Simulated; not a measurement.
# Rb4P6, a composed functional: a self-consistent calculation at fixed positions

Program: an electronic-structure code (development build), plane waves with its own PAW datasets. The cell is a known structure type with other elements put in, then strained and with its atoms displaced. It was generated, and needn't be a real material.

## Input

Lengths are in Å, energies in eV and positions fractional. Keys for the starting density, mixing and convergence are left out.

```yaml
crystal:
  lattice:
    - [3.725212, 5.117902, 0.001009]
    - [3.714387, -5.110069, 0.109326]
    - [-0.112035, 0.079577, -7.613102]
  atoms:
    - { symbol: Rb, position: [0.127162, 0.934033, 0.06178] }
    - { symbol: Rb, position: [0.884003, 0.078338, 0.544737] }
    - { symbol: P, position: [0.778178, 0.186981, 0.008573] }
    - { symbol: P, position: [0.204925, 0.79807, 0.507683] }
    - { symbol: P, position: [0.099173, 0.41502, 0.164494] }
    - { symbol: P, position: [0.941902, 0.612434, 0.663144] }
    - { symbol: P, position: [0.61041, 0.936731, 0.171244] }
    - { symbol: P, position: [0.40833, 0.097369, 0.662778] }
    - { symbol: Rb, position: [0.581921, 0.441598, 0.320595] }
    - { symbol: Rb, position: [0.436879, 0.547008, 0.816699] }
kpoints:
  mp_grid: { grid: [2, 2, 2], shift: [0, 0, 0] }
magnetization:
  spin_polarized: false
scf:
  occupations: { method: fermi_dirac }
hamiltonian:
  pseudopotentials: { kind: paw }
  xc:
    exchange: hjs_pbesol
    correlation: pbesol
    exx: { coeff: 0.29, omega: 0.244 }
basis:
  ecutwfc: 420
```

## Result

The hybrid ran on the mesh above. Its free energy and density were then corrected to a 3×3×3 mesh, by adding the change that a PBEsol run showed between the two meshes.

- Free energy: -17419.4297 eV per cell, -1741.9430 eV per atom (its zero depends on the PAW datasets)
- Valence electrons: 66
- k-points at the start of the run: 8
- Spin: not polarised

Electrons near each atom are the smooth valence density's integral over a sphere (radii in Å: Rb 1.40, P 1.39). The spheres may overlap, only waves up to 11 Å⁻¹ are summed, and the values aren't ionic charges.

| Atom | Electrons |
|---|---|
| Rb 1 | 7.52 |
| Rb 2 | 7.52 |
| P 3 | 4.52 |
| P 4 | 4.58 |
| P 5 | 4.20 |
| P 6 | 4.44 |
| P 7 | 4.50 |
| P 8 | 4.34 |
| Rb 9 | 7.50 |
| Rb 10 | 7.50 |

Long-wave Fourier components of the smooth valence density, as its integral over the cell times exp(-iG·r), in electrons:

| h k l | d, Å | Re | Im |
|---|---|---|---|
| 0 0 1 | 7.609 | -0.68 | -0.85 |
| 1 0 0 | 6.022 | -0.07 | -0.09 |
| 0 1 0 | 6.007 | 2.49 | -1.09 |
| 1 -1 0 | 5.113 | 1.66 | -0.92 |
| 0 1 -1 | 4.801 | 3.05 | 1.33 |
| 1 0 -1 | 4.749 | -3.99 | -3.33 |
| 1 0 1 | 4.696 | 2.40 | -4.40 |
| 0 1 1 | 4.634 | -2.51 | -0.40 |
| 1 -1 1 | 4.286 | -1.07 | 2.63 |
| 1 -1 -1 | 4.203 | 1.59 | 1.29 |
| 0 0 2 | 3.805 | 1.40 | -8.32 |
| 1 1 0 | 3.719 | 15.1 | 1.52 |
| 1 1 -1 | 3.381 | 1.60 | -1.50 |
| 1 1 1 | 3.303 | -2.36 | -1.96 |

This state isn't known to be the ground state.
